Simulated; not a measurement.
# O6ReMoBa2, r2SCAN: a self-consistent calculation at fixed positions

Program: an electronic-structure code (development build), plane waves with its own PAW datasets. The cell is a known structure type with other elements put in, at an estimated volume. It was generated, and needn't be a real material.

## Input

Lengths are in Å, energies in eV and positions fractional. Keys for the starting density, mixing and convergence are left out.

```yaml
crystal:
  lattice:
    - [0.0, 4.05553287, 4.05553287]
    - [4.05553287, 0.0, 4.05553287]
    - [4.05553287, 4.05553287, 0.0]
  atoms:
    - { symbol: O, position: [0.75, 0.25, 0.25] }
    - { symbol: O, position: [0.25, 0.75, 0.25] }
    - { symbol: O, position: [0.25, 0.75, 0.75] }
    - { symbol: O, position: [0.75, 0.25, 0.75] }
    - { symbol: O, position: [0.25, 0.25, 0.75] }
    - { symbol: O, position: [0.75, 0.75, 0.25] }
    - { symbol: Re, position: [0.0, 0.0, 0.0] }
    - { symbol: Mo, position: [0.5, 0.5, 0.5] }
    - { symbol: Ba, position: [0.25, 0.25, 0.25] }
    - { symbol: Ba, position: [0.75, 0.75, 0.75] }
kpoints:
  mp_grid: { grid: [4, 4, 4], shift: [0.0, 0.0, 0.0] }
magnetization:
  spin_polarized: false
scf:
  occupations: { method: fermi_dirac }
  lower_state_search: "off"
hamiltonian:
  pseudopotentials: { kind: paw }
  xc: r2scan
basis:
  ecutwfc: 500
```

## Result

- Free energy: -31197.4787 eV per cell, -3119.7479 eV per atom (its zero depends on the PAW datasets)
- Energy extrapolated to zero smearing: -31197.3682 eV per cell
- Valence electrons: 85
- k-points at the start of the run: 8
- Spin: not polarised

Electrons near each atom are the smooth valence density's integral over a sphere (radii in Å: O 0.95, Re 1.40, Mo 1.40, Ba 1.40). The spheres may overlap, only waves up to 11 Å⁻¹ are summed, and the values aren't ionic charges.

| Atom | Electrons |
|---|---|
| O 1 | 5.76 |
| O 2 | 5.76 |
| O 3 | 5.76 |
| O 4 | 5.76 |
| O 5 | 5.76 |
| O 6 | 5.76 |
| Re 7 | 14.05 |
| Mo 8 | 13.08 |
| Ba 9 | 7.41 |
| Ba 10 | 7.41 |

Long-wave Fourier components of the smooth valence density, as its integral over the cell times exp(-iG·r), in electrons:

| h k l | d, Å | Re | Im |
|---|---|---|---|
| 0 0 1 | 4.683 | 0.79 | 0.00 |
| 0 1 0 | 4.683 | 0.79 | 0.00 |
| 1 0 0 | 4.683 | 0.79 | 0.00 |
| 1 1 1 | 4.683 | 0.79 | 0.00 |
| 0 1 1 | 4.056 | 19.8 | 0.00 |
| 1 0 1 | 4.056 | 19.8 | 0.00 |
| 1 1 0 | 4.056 | 19.8 | 0.00 |
| 0 1 -1 | 2.868 | 12.5 | 0.00 |
| 1 0 -1 | 2.868 | 12.5 | 0.00 |
| 1 1 2 | 2.868 | 12.5 | 0.00 |
| 1 2 1 | 2.868 | 12.5 | 0.00 |
| 1 -1 0 | 2.868 | 12.5 | 0.00 |
| 2 1 1 | 2.868 | 12.5 | 0.00 |
| 0 1 2 | 2.446 | 0.40 | 0.00 |

This state isn't known to be the ground state.
